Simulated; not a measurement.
# BiS2, HSE06 with spin-orbit coupling: a self-consistent calculation at fixed positions

Program: an electronic-structure code (development build), plane waves with its own PAW datasets. The cell is a known structure type with other elements put in, at an estimated volume. It was generated, and needn't be a real material.

## Input

Lengths are in Å, energies in eV and positions fractional. Keys for the starting density, mixing and convergence are left out.

```yaml
crystal:
  lattice:
    - [3.719801, 0.0, 0.0]
    - [-1.859901, 3.221447, 0.0]
    - [0.0, 0.0, 6.316088]
  atoms:
    - { symbol: Bi, position: [0.0, 0.0, 0.0] }
    - { symbol: S, position: [0.3333, 0.6667, 0.2552] }
    - { symbol: S, position: [0.6667, 0.3333, 0.7448] }
kpoints:
  mp_grid: { grid: [3, 3, 2], shift: [0, 0, 0] }
magnetization:
  noncollinear: true
  spin_orbit: true
scf:
  occupations: { method: fermi_dirac }
hamiltonian:
  pseudopotentials: { kind: paw_fr }
  xc: hse06
basis:
  ecutwfc: 420
```

## Result

The hybrid ran on the mesh above. Its free energy and density were then corrected to a 6×6×3 mesh, by adding the change that a PBE run showed between the two meshes.

- Free energy: -14217.1694 eV per cell, -4739.0565 eV per atom (its zero depends on the PAW datasets)
- Valence electrons: 27
- k-points at the start of the run: 8
- Spin: spinor wavefunctions, with every site's spin moment under 0.01 μB

Electrons near each atom are the smooth valence density's integral over a sphere (radii in Å: Bi 1.40, S 1.32). The spheres may overlap, only waves up to 11 Å⁻¹ are summed, and the values aren't ionic charges.

| Atom | Electrons |
|---|---|
| Bi 1 | 12.79 |
| S 2 | 5.22 |
| S 3 | 5.22 |

Long-wave Fourier components of the smooth valence density, as its integral over the cell times exp(-iG·r), in electrons:

| h k l | d, Å | Re | Im |
|---|---|---|---|
| 0 0 1 | 6.316 | 12.2 | 0.00 |
| 0 1 0 | 3.221 | 5.50 | 0.00 |
| 1 0 0 | 3.221 | 5.50 | 0.00 |
| 1 -1 0 | 3.221 | 5.50 | 0.00 |
| 0 0 2 | 3.158 | 2.64 | 0.00 |
| 1 0 1 | 2.870 | 3.37 | 0.00 |
| 1 0 -1 | 2.870 | 11.7 | 0.00 |
| 0 1 1 | 2.870 | 11.7 | 0.00 |
| 0 1 -1 | 2.870 | 3.37 | 0.00 |
| 1 -1 1 | 2.870 | 11.7 | 0.00 |
| 1 -1 -1 | 2.870 | 3.38 | 0.00 |
| 0 1 2 | 2.255 | 6.75 | 0.00 |
| 0 1 -2 | 2.255 | 6.75 | 0.00 |
| 1 0 2 | 2.255 | 6.75 | 0.00 |

This state isn't known to be the ground state.
